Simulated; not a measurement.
# NH3, BLYP: a self-consistent calculation at fixed positions

Program: an electronic-structure code (development build), plane waves with its own PAW datasets. The system is an isolated atom, molecule or cluster in a periodic box.

## Input

Lengths are in Å, energies in eV and positions fractional. Keys for the starting density, mixing and convergence are left out.

```yaml
crystal:
  lattice:
    - [9.16863, 0.0, 0.0]
    - [0.0, 9.574264, 0.0]
    - [0.0, 0.0, 9.674288]
  atoms:
    - { symbol: "N", position: [0.475818399, 0.531667424, 0.518082253] }
    - { symbol: H, position: [0.516745103, 0.513247624, 0.424394494] }
    - { symbol: H, position: [0.447800224, 0.428828202, 0.558271585] }
    - { symbol: H, position: [0.552199776, 0.571171798, 0.575605506] }
kpoints:
  mp_grid: { grid: [1, 1, 1], shift: [0.0, 0.0, 0.0] }
magnetization:
  spin_polarized: false
scf:
  occupations: { method: fermi_dirac }
  lower_state_search: "off"
hamiltonian:
  pseudopotentials: { kind: paw }
  xc: blyp
basis:
  ecutwfc: 420
```

## Result

- Free energy: -433.8990 eV per cell, -108.4748 eV per atom (its zero depends on the PAW datasets)
- Energy extrapolated to zero smearing: -433.8990 eV per cell
- Valence electrons: 8
- k-points at the start of the run: 1
- Spin: not polarised

Electrons near each atom are the smooth valence density's integral over a sphere (radii in Å: N 1.02, H 0.66). The spheres may overlap, only waves up to 11 Å⁻¹ are summed, and the values aren't ionic charges.

| Atom | Electrons |
|---|---|
| N 1 | 5.42 |
| H 2 | 1.00 |
| H 3 | 0.84 |
| H 4 | 1.05 |

Long-wave Fourier components of the smooth valence density, as its integral over the cell times exp(-iG·r), in electrons:

| h k l | d, Å | Re | Im |
|---|---|---|---|
| 0 0 1 | 9.674 | -7.41 | 0.88 |
| 0 1 0 | 9.574 | -7.37 | 1.14 |
| 1 0 0 | 9.169 | -7.43 | -0.76 |
| 0 1 1 | 6.805 | 6.73 | -1.84 |
| 0 1 -1 | 6.805 | 6.96 | -0.28 |
| 1 0 1 | 6.655 | 6.99 | -0.06 |
| 1 0 -1 | 6.655 | 6.79 | 1.54 |
| 1 1 0 | 6.622 | 6.88 | -0.35 |
| 1 -1 0 | 6.622 | 6.84 | 1.75 |
| 1 1 1 | 5.464 | -6.39 | 0.97 |
| 1 1 -1 | 5.464 | -6.41 | -0.35 |
| 1 -1 1 | 5.464 | -6.55 | -0.91 |
| 1 -1 -1 | 5.464 | -6.15 | -2.42 |
| 0 0 2 | 4.837 | 5.91 | -1.51 |

This state isn't known to be the ground state.
